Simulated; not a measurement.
# TeRb4O6, a composed functional: a self-consistent calculation at fixed positions

Program: an electronic-structure code (development build), plane waves with its own PAW datasets. The cell is a crystal's, with a point defect. It was generated, and needn't be a real material.

## Input

Lengths are in Å, energies in eV and positions fractional. Keys for the starting density, mixing and convergence are left out.

```yaml
crystal:
  lattice:
    - [0.011276, 6.528642, 0.076619]
    - [5.477419, -3.254541, -0.039411]
    - [0.001468, -0.088561, -7.332917]
  atoms:
    - { symbol: Te, position: [0.66856, 0.302336, 0.37518] }
    - { symbol: Rb, position: [0.665269, 0.341493, 0.868665] }
    - { symbol: Rb, position: [0.351042, 0.664655, 0.132668] }
    - { symbol: O, position: [0.773317, 0.533918, 0.527567] }
    - { symbol: O, position: [0.257874, 0.458432, 0.453438] }
    - { symbol: Rb, position: [0.965326, 0.961268, 0.496791] }
    - { symbol: Rb, position: [0.001827, 0.976884, 0.014665] }
    - { symbol: O, position: [0.160177, 0.814513, 0.789382] }
    - { symbol: O, position: [0.388587, 0.189187, 0.215892] }
    - { symbol: O, position: [0.836656, 0.191265, 0.230532] }
    - { symbol: O, position: [0.63385, 0.822518, 0.775543] }
kpoints:
  mp_grid: { grid: [3, 4, 3], shift: [0.0, 0.0, 0.0] }
magnetization:
  spin_polarized: false
scf:
  occupations: { method: cold, width: 0.1271 }
  lower_state_search: "off"
hamiltonian:
  pseudopotentials: { kind: paw }
  xc: { exchange: r2scan, correlation: pbe }
basis:
  ecutwfc: 500
```

## Result

- Free energy: -23503.4044 eV per cell, -2136.6731 eV per atom (its zero depends on the PAW datasets)
- Energy extrapolated to zero smearing: -23503.4059 eV per cell
- Valence electrons: 88
- k-points at the start of the run: 19
- Spin: not polarised

Electrons near each atom are the smooth valence density's integral over a sphere (radii in Å: Te 1.40, Rb 1.40, O 0.95). The spheres may overlap, only waves up to 11 Å⁻¹ are summed, and the values aren't ionic charges.

| Atom | Electrons |
|---|---|
| Te 1 | 15.00 |
| Rb 2 | 7.47 |
| Rb 3 | 7.49 |
| O 4 | 5.84 |
| O 5 | 5.31 |
| Rb 6 | 7.56 |
| Rb 7 | 7.55 |
| O 8 | 5.36 |
| O 9 | 5.63 |
| O 10 | 5.64 |
| O 11 | 5.34 |

Long-wave Fourier components of the smooth valence density, as its integral over the cell times exp(-iG·r), in electrons:

| h k l | d, Å | Re | Im |
|---|---|---|---|
| 0 0 1 | 7.331 | -6.94 | -11.3 |
| 1 0 0 | 5.617 | -2.09 | 13.5 |
| 1 -1 0 | 5.600 | -1.54 | -11.1 |
| 0 1 0 | 5.483 | 0.10 | -9.89 |
| 1 0 -1 | 4.503 | -0.25 | -13.7 |
| 1 -1 -1 | 4.495 | -3.39 | 0.11 |
| 1 0 1 | 4.416 | -2.33 | -4.53 |
| 1 -1 1 | 4.407 | 2.46 | 9.80 |
| 0 1 1 | 4.392 | -10.3 | 10.8 |
| 0 1 -1 | 4.390 | 30.8 | 5.00 |
| 0 0 2 | 3.666 | -0.14 | 11.6 |
| 2 -1 0 | 3.264 | 18.8 | -4.26 |
| 1 1 0 | 3.194 | 25.1 | 4.91 |
| 1 -2 0 | 3.184 | 22.9 | -6.31 |

This state isn't known to be the ground state.
